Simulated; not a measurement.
# PrP, a composed functional: a self-consistent calculation at fixed positions

Program: an electronic-structure code (development build), plane waves with its own PAW datasets. The cell is a known structure type with other elements put in, then strained and with its atoms displaced. It was generated, and needn't be a real material.

## Input

Lengths are in Å, energies in eV and positions fractional. Keys for the starting density, mixing and convergence are left out.

```yaml
crystal:
  lattice:
    - [-0.049666, 2.951047, 2.790805]
    - [2.932291, -0.080231, 2.82137]
    - [2.833399, 2.88272, 0.018661]
  atoms:
    - { symbol: Pr, position: [0.973717, 0.977874, 0.012709] }
    - { symbol: P, position: [0.498133, 0.494833, 0.497898] }
kpoints:
  mp_grid: { grid: [5, 5, 6], shift: [0.0, 0.0, 0.0] }
magnetization:
  spin_polarized: false
scf:
  occupations: { method: tetrahedron }
  lower_state_search: "off"
hamiltonian:
  pseudopotentials: { kind: paw }
  xc: { exchange: { rpw86: 0.43, slater: 0.57 }, correlation: pbe }
basis:
  ecutwfc: 420
```

## Result

- Free energy: -7555.3303 eV per cell, -3777.6651 eV per atom (its zero depends on the PAW datasets)
- Valence electrons: 18
- k-points at the start of the run: 76
- Spin: not polarised

Electrons near each atom are the smooth valence density's integral over a sphere (radii in Å: Pr 1.40, P 1.39). The spheres may overlap, only waves up to 11 Å⁻¹ are summed, and the values aren't ionic charges.

| Atom | Electrons |
|---|---|
| Pr 1 | 10.42 |
| P 2 | 4.56 |

Long-wave Fourier components of the smooth valence density, as its integral over the cell times exp(-iG·r), in electrons:

| h k l | d, Å | Re | Im |
|---|---|---|---|
| 0 1 0 | 3.409 | 4.15 | 0.84 |
| 1 0 0 | 3.360 | 4.07 | 1.04 |
| 1 1 1 | 3.291 | 3.93 | 1.29 |
| 0 0 1 | 3.261 | 4.04 | -0.54 |
| 1 0 1 | 2.954 | 7.12 | 0.50 |
| 0 1 1 | 2.905 | 6.90 | 0.39 |
| 1 1 0 | 2.796 | 6.16 | 1.51 |
| 1 -1 0 | 2.126 | 3.32 | 0.06 |
| 0 1 -1 | 2.034 | 2.77 | 0.54 |
| 1 2 1 | 2.032 | 2.65 | 0.90 |
| 2 1 1 | 2.027 | 2.62 | 0.95 |
| 1 1 2 | 2.021 | 2.77 | 0.38 |
| 1 0 -1 | 1.998 | 2.57 | 0.56 |
| 1 -1 1 | 1.799 | 1.61 | -0.10 |

This state isn't known to be the ground state.
